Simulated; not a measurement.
# Br2O4Al2Cl, PBE: a self-consistent calculation at fixed positions

Program: an electronic-structure code (development build), plane waves with its own PAW datasets. The cell is a crystal's, with a point defect. It was generated, and needn't be a real material.

## Input

Lengths are in Å, energies in eV and positions fractional. Keys for the starting density, mixing and convergence are left out.

```yaml
crystal:
  lattice:
    - [3.307659, -0.039905, -0.036301]
    - [-1.688388, 2.941269, 0.038027]
    - [-0.153163, 0.09684, 14.310546]
  atoms:
    - { symbol: Br, position: [0.318265, 0.714212, 0.246899] }
    - { symbol: Br, position: [0.702796, 0.33665, 0.750585] }
    - { symbol: O, position: [0.416858, 0.669896, 0.090499] }
    - { symbol: O, position: [0.725377, 0.337675, 0.560328] }
    - { symbol: O, position: [0.345702, 0.684275, 0.41664] }
    - { symbol: O, position: [0.701447, 0.366357, 0.921536] }
    - { symbol: Al, position: [0.932133, 0.953412, 0.005335] }
    - { symbol: Al, position: [0.972179, 0.012179, 0.502324] }
    - { symbol: Cl, position: [0.389052, 0.151773, 0.347391] }
kpoints:
  mp_grid: { grid: [6, 6, 2], shift: [0.0, 0.0, 0.0] }
magnetization:
  spin_polarized: true
scf:
  occupations: { method: fermi_dirac }
hamiltonian:
  pseudopotentials: { kind: paw }
  xc: pbe
total_charge: -1
basis:
  ecutwfc: 420
```

## Result

- Free energy: -9978.3112 eV per cell, -1108.7012 eV per atom (its zero depends on the PAW datasets)
- Energy extrapolated to zero smearing: -9978.2556 eV per cell
- Valence electrons: 52
- k-points at the start of the run: 40
- Spin: collinear
- Total spin moment of the cell: about 0.7 μB

Electrons near each atom are the smooth valence density's integral over a sphere (radii in Å: Br 1.40, O 0.95, Al 1.40, Cl 1.28). The spheres may overlap, only waves up to 11 Å⁻¹ are summed, and the values aren't ionic charges. The spin moments are the program's own, from other spheres that don't overlap.

| Atom | Electrons | Spin moment, μB |
|---|---|---|
| Br 1 | 6.58 | 0.00 |
| Br 2 | 5.90 | 0.34 |
| O 3 | 5.59 | 0.03 |
| O 4 | 5.64 | 0.04 |
| O 5 | 5.75 | 0.01 |
| O 6 | 5.50 | 0.16 |
| Al 7 | 2.04 | 0.00 |
| Al 8 | 2.31 | 0.00 |
| Cl 9 | 6.90 | 0.00 |

Long-wave Fourier components of the smooth valence density, as its integral over the cell times exp(-iG·r), in electrons:

| h k l | d, Å | Re | Im |
|---|---|---|---|
| 0 0 1 | 14.307 | -4.11 | -6.67 |
| 0 0 2 | 7.154 | 2.81 | 5.90 |
| 0 0 3 | 4.769 | 2.15 | -2.02 |
| 0 0 4 | 3.577 | -1.48 | -2.48 |
| 0 1 0 | 2.921 | -8.59 | -1.47 |
| 1 -1 0 | 2.907 | -11.0 | -2.00 |
| 0 1 1 | 2.869 | 7.69 | -0.38 |
| 1 -1 -1 | 2.863 | -4.90 | 2.66 |
| 0 0 5 | 2.861 | -2.58 | 6.51 |
| 0 1 -1 | 2.854 | -11.1 | 4.64 |
| 1 0 0 | 2.849 | -11.8 | 1.08 |
| 1 -1 1 | 2.835 | 10.5 | 0.62 |
| 1 0 -1 | 2.800 | 12.1 | -2.51 |
| 1 0 1 | 2.787 | -12.6 | 6.51 |

This state isn't known to be the ground state.
